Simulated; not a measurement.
# Be6Si8, a composed functional: a self-consistent calculation at fixed positions

Program: an electronic-structure code (development build), plane waves with its own PAW datasets. The cell is disordered. It was generated, and needn't be a real material.

## Input

Lengths are in Å, energies in eV and positions fractional. Keys for the starting density, mixing and convergence are left out.

```yaml
crystal:
  lattice:
    - [5.584195, -0.409406, 0.794871]
    - [-0.899981, 5.336486, 1.063679]
    - [-0.278751, -0.879835, 5.698485]
  atoms:
    - { symbol: Be, position: [0.746649, 0.761173, 0.420025] }
    - { symbol: Be, position: [0.378251, 0.763165, 0.608736] }
    - { symbol: Si, position: [0.569758, 0.120075, 0.393145] }
    - { symbol: Be, position: [0.629199, 0.572191, 0.77] }
    - { symbol: Be, position: [0.714968, 0.986628, 0.72719] }
    - { symbol: Si, position: [0.30037, 0.278237, 0.672325] }
    - { symbol: Si, position: [0.519758, 0.205203, 0.992433] }
    - { symbol: Si, position: [0.004818, 0.928104, 0.969626] }
    - { symbol: Si, position: [0.02102, 0.533696, 0.79924] }
    - { symbol: Si, position: [0.998926, 0.151203, 0.408526] }
    - { symbol: Be, position: [0.825524, 0.452203, 0.174854] }
    - { symbol: Be, position: [0.361712, 0.419747, 0.282552] }
    - { symbol: Si, position: [0.553066, 0.790583, 0.090806] }
    - { symbol: Si, position: [0.144566, 0.733938, 0.300485] }
kpoints:
  mp_grid: { grid: [4, 4, 3], shift: [0.5, 0.0, 0.5] }
magnetization:
  spin_polarized: false
scf:
  occupations: { method: gaussian, width: 0.2765 }
  lower_state_search: "off"
hamiltonian:
  pseudopotentials: { kind: paw }
  xc: { exchange: slater, correlation: vwn5 }
basis:
  ecutwfc: 420
```

## Result

- Free energy: -5393.3532 eV per cell, -385.2395 eV per atom (its zero depends on the PAW datasets)
- Energy extrapolated to zero smearing: -5393.2531 eV per cell
- Valence electrons: 44
- k-points at the start of the run: 24
- Spin: not polarised

Electrons near each atom are the smooth valence density's integral over a sphere (radii in Å: Be 1.31, Si 1.40). The spheres may overlap, only waves up to 11 Å⁻¹ are summed, and the values aren't ionic charges.

| Atom | Electrons |
|---|---|
| Be 1 | 2.25 |
| Be 2 | 2.16 |
| Si 3 | 3.84 |
| Be 4 | 2.27 |
| Be 5 | 2.32 |
| Si 6 | 3.70 |
| Si 7 | 3.72 |
| Si 8 | 3.40 |
| Si 9 | 3.45 |
| Si 10 | 3.55 |
| Be 11 | 2.12 |
| Be 12 | 2.27 |
| Si 13 | 3.75 |
| Si 14 | 3.58 |

Long-wave Fourier components of the smooth valence density, as its integral over the cell times exp(-iG·r), in electrons:

| h k l | d, Å | Re | Im |
|---|---|---|---|
| 0 0 1 | 5.727 | -0.02 | -1.24 |
| 1 0 0 | 5.500 | -1.33 | 0.23 |
| 0 1 0 | 5.385 | 1.82 | 0.17 |
| 1 -1 0 | 4.330 | 0.01 | -0.18 |
| 1 0 1 | 4.216 | 0.06 | 1.97 |
| 0 1 1 | 4.075 | 0.54 | 0.13 |
| 0 1 -1 | 3.787 | -1.26 | 2.89 |
| 1 0 -1 | 3.757 | -0.86 | 1.04 |
| 1 -1 1 | 3.508 | -0.22 | -0.74 |
| 1 1 0 | 3.497 | -1.40 | 2.87 |
| 1 -1 -1 | 3.403 | -0.01 | -3.37 |
| 1 1 1 | 3.159 | -0.06 | -1.73 |
| 0 0 2 | 2.864 | -0.65 | 1.36 |
| 1 1 -1 | 2.836 | 0.30 | 1.48 |

This state isn't known to be the ground state.
